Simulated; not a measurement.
# TmN, PBE: a self-consistent calculation at fixed positions

Program: an electronic-structure code (development build), plane waves with its own PAW datasets. The cell matches entry 9008751 of the Crystallography Open Database, at 1.016 times its volume per atom.

## Input

Lengths are in Å, energies in eV and positions fractional. Keys for the starting density, mixing and convergence are left out.

```yaml
crystal:
  lattice:
    - [0.0, 2.417486, 2.417486]
    - [2.417486, 0.0, 2.417486]
    - [2.417486, 2.417486, 0.0]
  atoms:
    - { symbol: Tm, position: [0.0, 0.0, 0.0] }
    - { symbol: "N", position: [0.5, 0.5, 0.5] }
kpoints:
  mp_grid: { grid: [6, 6, 6], shift: [0.0, 0.0, 0.0] }
magnetization:
  spin_polarized: false
scf:
  occupations: { method: fermi_dirac }
  lower_state_search: "off"
hamiltonian:
  pseudopotentials: { kind: paw }
  xc: pbe
basis:
  ecutwfc: 420
```

## Result

- Free energy: -13297.9113 eV per cell, -6648.9556 eV per atom (its zero depends on the PAW datasets)
- Energy extrapolated to zero smearing: -13297.7503 eV per cell
- Valence electrons: 28
- k-points at the start of the run: 16
- Spin: not polarised

Electrons near each atom are the smooth valence density's integral over a sphere (radii in Å: Tm 1.40, N 1.02). The spheres may overlap, only waves up to 11 Å⁻¹ are summed, and the values aren't ionic charges.

| Atom | Electrons |
|---|---|
| Tm 1 | 20.96 |
| N 2 | 4.78 |

Long-wave Fourier components of the smooth valence density, as its integral over the cell times exp(-iG·r), in electrons:

| h k l | d, Å | Re | Im |
|---|---|---|---|
| 0 0 1 | 2.792 | 11.8 | 0.00 |
| 0 1 0 | 2.792 | 11.8 | 0.00 |
| 1 0 0 | 2.792 | 11.8 | 0.00 |
| 1 1 1 | 2.792 | 11.8 | 0.00 |
| 0 1 1 | 2.417 | 16.4 | 0.00 |
| 1 0 1 | 2.417 | 16.4 | 0.00 |
| 1 1 0 | 2.417 | 16.4 | 0.00 |
| 0 1 -1 | 1.709 | 11.1 | 0.00 |
| 1 0 -1 | 1.709 | 11.1 | 0.00 |
| 1 1 2 | 1.709 | 11.1 | 0.00 |
| 1 2 1 | 1.709 | 11.1 | 0.00 |
| 1 -1 0 | 1.709 | 11.1 | 0.00 |
| 2 1 1 | 1.709 | 11.1 | 0.00 |
| 0 1 2 | 1.458 | 6.85 | 0.00 |

This state isn't known to be the ground state.
